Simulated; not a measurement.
# I2O2Cl2, PBEsol: a self-consistent calculation at fixed positions

Program: an electronic-structure code (development build), plane waves with its own PAW datasets. The cell is a known structure type with other elements put in, at an estimated volume. It was generated, and needn't be a real material.

## Input

Lengths are in Å, energies in eV and positions fractional. Keys for the starting density, mixing and convergence are left out.

```yaml
crystal:
  lattice:
    - [3.969524, 0.0, 0.0]
    - [0.0, 3.540122, 0.0]
    - [0.0, 0.0, 8.479233]
  atoms:
    - { symbol: I, position: [0.0, 0.5, 0.113] }
    - { symbol: I, position: [0.5, 0.0, 0.887] }
    - { symbol: O, position: [0.0, 0.0, 0.98] }
    - { symbol: O, position: [0.5, 0.5, 0.02] }
    - { symbol: Cl, position: [0.0, 0.0, 0.336] }
    - { symbol: Cl, position: [0.5, 0.5, 0.664] }
kpoints:
  mp_grid: { grid: [5, 5, 2], shift: [0.5, 0.0, 0.5] }
magnetization:
  spin_polarized: false
scf:
  occupations: { method: cold, width: 0.1163 }
  lower_state_search: "off"
hamiltonian:
  pseudopotentials: { kind: paw }
  xc: pbesol
basis:
  ecutwfc: 420
```

## Result

- Free energy: -18097.7824 eV per cell, -3016.2971 eV per atom (its zero depends on the PAW datasets)
- Energy extrapolated to zero smearing: -18097.7815 eV per cell
- Valence electrons: 60
- k-points at the start of the run: 9
- Spin: not polarised

Electrons near each atom are the smooth valence density's integral over a sphere (radii in Å: I 1.40, O 0.95, Cl 1.28). The spheres may overlap, only waves up to 11 Å⁻¹ are summed, and the values aren't ionic charges.

| Atom | Electrons |
|---|---|
| I 1 | 15.34 |
| I 2 | 15.34 |
| O 3 | 5.77 |
| O 4 | 5.77 |
| Cl 5 | 6.19 |
| Cl 6 | 6.19 |

Long-wave Fourier components of the smooth valence density, as its integral over the cell times exp(-iG·r), in electrons:

| h k l | d, Å | Re | Im |
|---|---|---|---|
| 0 0 1 | 8.479 | 28.4 | 0.00 |
| 0 0 2 | 4.240 | 8.98 | 0.00 |
| 1 0 1 | 3.595 | 0.00 | -21.0 |
| 1 0 -1 | 3.595 | 0.00 | 21.0 |
| 0 1 1 | 3.267 | 0.00 | 8.37 |
| 0 1 -1 | 3.267 | 0.00 | -8.37 |
| 1 0 2 | 2.898 | 0.00 | -11.2 |
| 1 0 -2 | 2.898 | 0.00 | 11.2 |
| 0 0 3 | 2.826 | 4.20 | 0.00 |
| 0 1 2 | 2.717 | 0.00 | 25.4 |
| 0 1 -2 | 2.717 | 0.00 | -25.4 |
| 1 1 0 | 2.642 | -4.21 | 0.00 |
| 1 -1 0 | 2.642 | -4.21 | 0.00 |
| 1 1 1 | 2.522 | -7.88 | 0.00 |

This state isn't known to be the ground state.
